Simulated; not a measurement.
# Ca2Cu2O4, r2SCAN +U: a self-consistent calculation at fixed positions

Program: an electronic-structure code (development build), plane waves with its own PAW datasets. The cell matches entry 1525980 of the Crystallography Open Database, at 0.979 times its volume per atom.

## Input

Lengths are in Å, energies in eV and positions fractional. Keys for the starting density, mixing and convergence are left out.

```yaml
crystal:
  lattice:
    - [3.86978058, 0.0, 3.18857209]
    - [0.0, 3.86978058, 0.0]
    - [3.86978058, 0.0, -3.18857209]
  atoms:
    - { symbol: Ca, position: [0.0, 0.5, 0.5] }
    - { symbol: Ca, position: [0.5, 0.5, 0.0] }
    - { symbol: Cu, position: [0.0, 0.0, 0.0], spin: 1.0 }
    - { symbol: Cu, position: [0.5, 0.0, 0.5], spin: -1.0 }
    - { symbol: O, position: [0.0, 0.5, 0.0] }
    - { symbol: O, position: [0.5, 0.5, 0.5] }
    - { symbol: O, position: [0.25, 0.0, 0.25] }
    - { symbol: O, position: [0.75, 0.0, 0.75] }
kpoints:
  mp_grid: { grid: [4, 5, 4], shift: [0.5, 0.5, 0.5] }
magnetization:
  spin_polarized: true
scf:
  occupations: { method: fermi_dirac, width: 0.0116 }
hamiltonian:
  pseudopotentials: { kind: paw }
  xc: r2scan
  hubbard:
    projectors: all-electron-ortho-atomic
    sites: [{ species: Cu, l: d, u_eff: 3.26 }]
basis:
  ecutwfc: 500
```

## Result

- Free energy: -19184.3057 eV per cell, -2398.0382 eV per atom (its zero depends on the PAW datasets)
- Energy extrapolated to zero smearing: -19184.3057 eV per cell
- Valence electrons: 82
- k-points at the start of the run: 18
- Spin: collinear
- Total spin moment of the cell: about 0.0 μB

Electrons near each atom are the smooth valence density's integral over a sphere (radii in Å: Ca 1.40, Cu 1.40, O 0.95). The spheres may overlap, only waves up to 11 Å⁻¹ are summed, and the values aren't ionic charges. The spin moments are the program's own, from other spheres that don't overlap.

| Atom | Electrons | Spin moment, μB |
|---|---|---|
| Ca 1 | 8.59 | 0.00 |
| Ca 2 | 8.59 | 0.00 |
| Cu 3 | 19.15 | 0.61 |
| Cu 4 | 19.15 | -0.61 |
| O 5 | 5.74 | 0.12 |
| O 6 | 5.74 | -0.12 |
| O 7 | 5.74 | 0.00 |
| O 8 | 5.74 | 0.00 |

Long-wave Fourier components of the smooth valence density, as its integral over the cell times exp(-iG·r), in electrons:

| h k l | d, Å | Re | Im |
|---|---|---|---|
| 0 1 0 | 3.870 | 18.1 | 0.00 |
| 1 0 1 | 3.870 | 18.1 | 0.00 |
| 1 0 -1 | 3.189 | 36.7 | 0.00 |
| 1 1 1 | 2.736 | 21.0 | 0.00 |
| 1 -1 1 | 2.736 | 21.0 | 0.00 |
| 0 0 2 | 2.461 | 35.4 | 0.00 |
| 1 1 -1 | 2.461 | 35.4 | 0.00 |
| 1 -1 -1 | 2.461 | 35.4 | 0.00 |
| 2 0 0 | 2.461 | 35.4 | 0.00 |
| 0 1 2 | 2.076 | 3.14 | 0.00 |
| 0 1 -2 | 2.076 | 3.14 | 0.00 |
| 2 1 0 | 2.076 | 3.14 | 0.00 |
| 2 -1 0 | 2.076 | 3.14 | 0.00 |
| 0 2 0 | 1.935 | 40.7 | 0.00 |

This state isn't known to be the ground state.
